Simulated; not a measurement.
# As2Co2Ba, PBE: a self-consistent calculation at fixed positions

Program: an electronic-structure code (development build), plane waves with its own PAW datasets. The cell is a known structure type with other elements put in, then strained and with its atoms displaced. It was generated, and needn't be a real material.

## Input

Lengths are in Å, energies in eV and positions fractional. Keys for the starting density, mixing and convergence are left out.

```yaml
crystal:
  lattice:
    - [-0.003999, 3.899503, -0.012141]
    - [3.920019, -0.003999, 0.004637]
    - [1.950623, 1.967092, -6.203325]
  atoms:
    - { symbol: As, position: [0.399675, 0.325916, 0.309056] }
    - { symbol: As, position: [0.666327, 0.63833, 0.720508] }
    - { symbol: Co, position: [0.774387, 0.219517, 0.460382] }
    - { symbol: Co, position: [0.271829, 0.72511, 0.507322] }
    - { symbol: Ba, position: [0.979559, 0.043008, 0.988614] }
kpoints:
  mp_grid: { grid: [5, 5, 3], shift: [0.0, 0.5, 0.5] }
magnetization:
  spin_polarized: false
scf:
  occupations: { method: fermi_dirac, width: 0.0407 }
  lower_state_search: "off"
hamiltonian:
  pseudopotentials: { kind: paw }
  xc: pbe
basis:
  ecutwfc: 420
```

## Result

- Free energy: -25916.0671 eV per cell, -5183.2134 eV per atom (its zero depends on the PAW datasets)
- Energy extrapolated to zero smearing: -25916.0530 eV per cell
- Valence electrons: 74
- k-points at the start of the run: 38
- Spin: not polarised

Electrons near each atom are the smooth valence density's integral over a sphere (radii in Å: As 1.40, Co 1.39, Ba 1.40). The spheres may overlap, only waves up to 11 Å⁻¹ are summed, and the values aren't ionic charges.

| Atom | Electrons |
|---|---|
| As 1 | 14.80 |
| As 2 | 14.30 |
| Co 3 | 17.19 |
| Co 4 | 16.96 |
| Ba 5 | 7.46 |

Long-wave Fourier components of the smooth valence density, as its integral over the cell times exp(-iG·r), in electrons:

| h k l | d, Å | Re | Im |
|---|---|---|---|
| 0 0 1 | 6.199 | -30.9 | -1.91 |
| 0 1 0 | 3.740 | -7.50 | -2.66 |
| 0 1 1 | 3.735 | -14.5 | -2.51 |
| 1 0 1 | 3.727 | -2.97 | 4.36 |
| 1 0 0 | 3.713 | -9.97 | 3.75 |
| 0 0 2 | 3.100 | 10.3 | 8.73 |
| 0 1 -1 | 2.848 | 24.1 | 2.98 |
| 1 0 2 | 2.845 | 13.1 | -6.75 |
| 0 1 2 | 2.841 | 27.6 | 1.09 |
| 1 0 -1 | 2.828 | 16.5 | -0.87 |
| 1 -1 0 | 2.767 | -2.36 | 2.75 |
| 1 1 1 | 2.762 | -2.05 | -6.90 |
| 1 -1 1 | 2.533 | 17.7 | -0.92 |
| 1 1 2 | 2.525 | 18.4 | 6.53 |

This state isn't known to be the ground state.
